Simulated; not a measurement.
# Ce2Si2Ir, PBEsol: a self-consistent calculation at fixed positions

Program: an electronic-structure code (development build), plane waves with its own PAW datasets. The cell is a known structure type with other elements put in, then strained and with its atoms displaced. It was generated, and needn't be a real material.

## Input

Lengths are in Å, energies in eV and positions fractional. Keys for the starting density, mixing and convergence are left out.

```yaml
crystal:
  lattice:
    - [-0.090938, -0.12358, 4.162162]
    - [4.360928, -3.007616, 2.073575]
    - [4.367313, 2.883021, -2.266543]
  atoms:
    - { symbol: Ce, position: [0.481102, 0.722239, 0.662323] }
    - { symbol: Ce, position: [0.452917, 0.277949, 0.246064] }
    - { symbol: Si, position: [0.846685, 0.693696, 0.28069] }
    - { symbol: Si, position: [0.249642, 0.281451, 0.729999] }
    - { symbol: Ir, position: [0.005049, 0.969146, 0.018062] }
kpoints:
  mp_grid: { grid: [6, 4, 4], shift: [0.5, 0.5, 0.0] }
magnetization:
  spin_polarized: false
scf:
  occupations: { method: fermi_dirac }
  lower_state_search: "off"
hamiltonian:
  pseudopotentials: { kind: paw }
  xc: pbesol
basis:
  ecutwfc: 420
```

## Result

- Free energy: -26014.7155 eV per cell, -5202.9431 eV per atom (its zero depends on the PAW datasets)
- Energy extrapolated to zero smearing: -26014.5526 eV per cell
- Valence electrons: 49
- k-points at the start of the run: 48
- Spin: not polarised

Electrons near each atom are the smooth valence density's integral over a sphere (radii in Å: Ce 1.40, Si 1.40, Ir 1.40). The spheres may overlap, only waves up to 11 Å⁻¹ are summed, and the values aren't ionic charges.

| Atom | Electrons |
|---|---|
| Ce 1 | 9.44 |
| Ce 2 | 9.44 |
| Si 3 | 3.62 |
| Si 4 | 3.50 |
| Ir 5 | 15.94 |

Long-wave Fourier components of the smooth valence density, as its integral over the cell times exp(-iG·r), in electrons:

| h k l | d, Å | Re | Im |
|---|---|---|---|
| 0 1 0 | 4.874 | 9.31 | 2.56 |
| 0 0 1 | 4.737 | 8.81 | -2.71 |
| 0 1 1 | 4.359 | 4.63 | -2.61 |
| 1 0 -1 | 3.817 | 12.9 | 1.66 |
| 1 1 0 | 3.685 | 9.31 | 2.99 |
| 1 1 -1 | 3.471 | 0.14 | 3.92 |
| 1 0 0 | 3.274 | 1.46 | -2.80 |
| 0 1 -1 | 2.879 | 15.4 | 0.27 |
| 1 0 -2 | 2.741 | 14.6 | -0.49 |
| 1 2 0 | 2.690 | 15.5 | 4.50 |
| 1 -1 -1 | 2.688 | 15.7 | -1.72 |
| 0 2 1 | 2.627 | 11.6 | 3.41 |
| 0 1 2 | 2.563 | 11.8 | 2.01 |
| 1 1 1 | 2.553 | 13.8 | 3.21 |

This state isn't known to be the ground state.
